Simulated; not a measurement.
# W4O8, r2SCAN: a self-consistent calculation at fixed positions

Program: an electronic-structure code (development build), plane waves with its own PAW datasets. The cell matches entry 1548686 of the Crystallography Open Database, at 1.026 times its volume per atom.

## Input

Lengths are in Å, energies in eV and positions fractional. Keys for the starting density, mixing and convergence are left out.

```yaml
crystal:
  lattice:
    - [5.62503885, 0.0, 0.0]
    - [0.0, 4.94088388, 0.0]
    - [-2.91499642, 0.0, 4.91371134]
  atoms:
    - { symbol: W, position: [0.2309, 0.9912, 0.0147] }
    - { symbol: W, position: [0.7691, 0.4912, 0.4853] }
    - { symbol: W, position: [0.7691, 0.0088, 0.9853] }
    - { symbol: W, position: [0.2309, 0.5088, 0.5147] }
    - { symbol: O, position: [0.1138, 0.2212, 0.2345] }
    - { symbol: O, position: [0.8862, 0.7212, 0.2655] }
    - { symbol: O, position: [0.8862, 0.7788, 0.7655] }
    - { symbol: O, position: [0.1138, 0.2788, 0.7345] }
    - { symbol: O, position: [0.3901, 0.6981, 0.2985] }
    - { symbol: O, position: [0.6099, 0.1981, 0.2015] }
    - { symbol: O, position: [0.6099, 0.3019, 0.7015] }
    - { symbol: O, position: [0.3901, 0.8019, 0.7985] }
kpoints:
  mp_grid: { grid: [4, 4, 4], shift: [0.0, 0.0, 0.0] }
magnetization:
  spin_polarized: false
scf:
  occupations: { method: fermi_dirac }
  lower_state_search: "off"
hamiltonian:
  pseudopotentials: { kind: paw }
  xc: r2scan
basis:
  ecutwfc: 500
```

## Result

- Free energy: -46142.1151 eV per cell, -3845.1763 eV per atom (its zero depends on the PAW datasets)
- Energy extrapolated to zero smearing: -46142.0889 eV per cell
- Valence electrons: 104
- k-points at the start of the run: 30
- Spin: not polarised

Electrons near each atom are the smooth valence density's integral over a sphere (radii in Å: W 1.40, O 0.95). The spheres may overlap, only waves up to 11 Å⁻¹ are summed, and the values aren't ionic charges.

| Atom | Electrons |
|---|---|
| W 1 | 12.94 |
| W 2 | 12.94 |
| W 3 | 12.94 |
| W 4 | 12.94 |
| O 5 | 5.84 |
| O 6 | 5.84 |
| O 7 | 5.84 |
| O 8 | 5.84 |
| O 9 | 5.80 |
| O 10 | 5.80 |
| O 11 | 5.80 |
| O 12 | 5.80 |

Long-wave Fourier components of the smooth valence density, as its integral over the cell times exp(-iG·r), in electrons:

| h k l | d, Å | Re | Im |
|---|---|---|---|
| 1 0 0 | 4.838 | 4.88 | 0.00 |
| 1 1 -1 | 3.488 | 4.58 | 0.00 |
| 1 -1 -1 | 3.488 | 4.58 | 0.00 |
| 0 1 1 | 3.484 | 35.4 | 0.00 |
| 0 1 -1 | 3.484 | 35.4 | 0.00 |
| 1 1 0 | 3.457 | 1.04 | 0.00 |
| 1 -1 0 | 3.457 | -1.04 | 0.00 |
| 1 0 -2 | 2.857 | 2.48 | 0.00 |
| 1 1 -2 | 2.473 | -1.03 | 0.00 |
| 1 -1 -2 | 2.473 | 1.03 | 0.00 |
| 0 2 0 | 2.470 | -3.77 | 0.00 |
| 2 0 -2 | 2.463 | -13.0 | 0.00 |
| 0 0 2 | 2.457 | -5.13 | 0.00 |
| 2 1 -1 | 2.444 | -13.0 | 0.00 |

This state isn't known to be the ground state.
